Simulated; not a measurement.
# RbO2Nd, r2SCAN: a self-consistent calculation at fixed positions

Program: an electronic-structure code (development build), plane waves with its own PAW datasets. The cell is a crystal's, with a point defect. It was generated, and needn't be a real material.

## Input

Lengths are in Å, energies in eV and positions fractional. Keys for the starting density, mixing and convergence are left out.

```yaml
crystal:
  lattice:
    - [3.424393, -0.000209, 0.036956]
    - [-1.712377, 2.97656, -0.017738]
    - [-1.643584, 0.993843, 6.364497]
  atoms:
    - { symbol: Rb, position: [0.008649, 0.966557, 0.008717] }
    - { symbol: O, position: [0.2063, 0.778527, 0.668912] }
    - { symbol: O, position: [0.807432, 0.252756, 0.33941] }
    - { symbol: Nd, position: [0.558298, 0.547599, 0.514079] }
kpoints:
  mp_grid: { grid: [6, 6, 3], shift: [0.0, 0.0, 0.5] }
magnetization:
  spin_polarized: false
scf:
  occupations: { method: fermi_dirac, width: 0.1448 }
  lower_state_search: standard
hamiltonian:
  pseudopotentials: { kind: paw }
  xc: r2scan
basis:
  ecutwfc: 500
```

## Result

- Free energy: -11762.9521 eV per cell, -2940.7380 eV per atom (its zero depends on the PAW datasets)
- Energy extrapolated to zero smearing: -11762.7182 eV per cell
- Valence electrons: 35
- k-points at the start of the run: 56
- Spin: not polarised

Electrons near each atom are the smooth valence density's integral over a sphere (radii in Å: Rb 1.40, O 0.95, Nd 1.40). The spheres may overlap, only waves up to 11 Å⁻¹ are summed, and the values aren't ionic charges.

| Atom | Electrons |
|---|---|
| Rb 1 | 7.54 |
| O 2 | 5.81 |
| O 3 | 5.75 |
| Nd 4 | 12.01 |

Long-wave Fourier components of the smooth valence density, as its integral over the cell times exp(-iG·r), in electrons:

| h k l | d, Å | Re | Im |
|---|---|---|---|
| 0 0 1 | 6.382 | -10.1 | 0.75 |
| 0 0 2 | 3.191 | 6.81 | -1.50 |
| 1 0 0 | 2.941 | 0.92 | 1.96 |
| 0 1 0 | 2.941 | -1.43 | 2.65 |
| 1 -1 -1 | 2.925 | -1.20 | -0.89 |
| 1 -1 0 | 2.850 | 1.73 | -1.88 |
| 0 1 1 | 2.843 | 1.61 | -0.74 |
| 1 0 -1 | 2.820 | 1.09 | -1.52 |
| 1 0 1 | 2.544 | 13.3 | -3.00 |
| 0 1 -1 | 2.527 | 14.7 | -0.70 |
| 1 -1 -2 | 2.502 | 14.4 | 0.75 |
| 1 -1 1 | 2.367 | 4.15 | 0.01 |
| 0 1 2 | 2.350 | 4.87 | 1.43 |
| 1 0 -2 | 2.325 | 3.35 | 1.02 |

This state isn't known to be the ground state.
